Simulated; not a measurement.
# P8Pa6, r2SCAN: a self-consistent calculation at fixed positions

Program: an electronic-structure code (development build), plane waves with its own PAW datasets. The cell is disordered. It was generated, and needn't be a real material.

## Input

Lengths are in Å, energies in eV and positions fractional. Keys for the starting density, mixing and convergence are left out.

```yaml
crystal:
  lattice:
    - [6.876525, 0.17762, 0.100547]
    - [0.150805, 6.348287, -0.05051]
    - [1.18827, -0.419176, 6.863937]
  atoms:
    - { symbol: P, position: [0.366278, 0.805762, 0.903862] }
    - { symbol: P, position: [0.123108, 0.00023, 0.653168] }
    - { symbol: P, position: [0.633838, 0.366998, 0.446617] }
    - { symbol: P, position: [0.672193, 0.749966, 0.684233] }
    - { symbol: P, position: [0.866265, 0.452598, 0.610136] }
    - { symbol: P, position: [0.326076, 0.172185, 0.441624] }
    - { symbol: P, position: [0.126364, 0.480872, 0.259481] }
    - { symbol: P, position: [0.942011, 0.760042, 0.930225] }
    - { symbol: Pa, position: [0.48024, 0.186275, 0.78105] }
    - { symbol: Pa, position: [0.995437, 0.323348, 0.936883] }
    - { symbol: Pa, position: [0.526753, 0.539588, 0.133121] }
    - { symbol: Pa, position: [0.265301, 0.584289, 0.593237] }
    - { symbol: Pa, position: [0.65297, 0.032196, 0.166308] }
    - { symbol: Pa, position: [0.102689, 0.916744, 0.247662] }
kpoints:
  mp_grid: { grid: [3, 3, 3], shift: [0.0, 0.5, 0.5] }
magnetization:
  spin_polarized: false
scf:
  occupations: { method: fermi_dirac, width: 0.0799 }
  lower_state_search: "off"
hamiltonian:
  pseudopotentials: { kind: paw }
  xc: r2scan
basis:
  ecutwfc: 500
```

## Result

- Free energy: -88022.4647 eV per cell, -6287.3189 eV per atom (its zero depends on the PAW datasets)
- Energy extrapolated to zero smearing: -88022.2736 eV per cell
- Valence electrons: 118
- k-points at the start of the run: 14
- Spin: not polarised

Electrons near each atom are the smooth valence density's integral over a sphere (radii in Å: P 1.39, Pa 1.40). The spheres may overlap, only waves up to 11 Å⁻¹ are summed, and the values aren't ionic charges.

| Atom | Electrons |
|---|---|
| P 1 | 4.95 |
| P 2 | 4.87 |
| P 3 | 5.06 |
| P 4 | 4.55 |
| P 5 | 4.85 |
| P 6 | 5.06 |
| P 7 | 4.76 |
| P 8 | 4.67 |
| Pa 9 | 9.83 |
| Pa 10 | 9.82 |
| Pa 11 | 9.84 |
| Pa 12 | 9.91 |
| Pa 13 | 9.84 |
| Pa 14 | 9.77 |

Long-wave Fourier components of the smooth valence density, as the integral over the cell of the density times exp(-iG·r), in electrons:

| h k l | d, Å | Re | Im |
|---|---|---|---|
| 0 0 1 | 6.842 | 7.36 | -0.30 |
| 1 0 0 | 6.750 | -5.78 | -8.77 |
| 0 1 0 | 6.325 | -3.46 | -4.23 |
| 1 0 1 | 5.329 | 4.77 | 9.15 |
| 0 1 -1 | 4.826 | 0.11 | 4.43 |
| 1 1 0 | 4.766 | 5.91 | 5.22 |
| 0 1 1 | 4.482 | 8.60 | -6.26 |
| 1 -1 0 | 4.478 | -3.89 | -1.99 |
| 1 0 -1 | 4.411 | -2.26 | 9.22 |
| 1 -1 1 | 4.093 | -0.28 | 1.20 |
| 1 1 1 | 4.058 | -0.13 | -14.8 |
| 1 1 -1 | 3.778 | -4.84 | 5.88 |
| 1 -1 -1 | 3.477 | -2.09 | 10.3 |
| 0 0 2 | 3.421 | -6.63 | -9.09 |

This state isn't known to be the ground state.
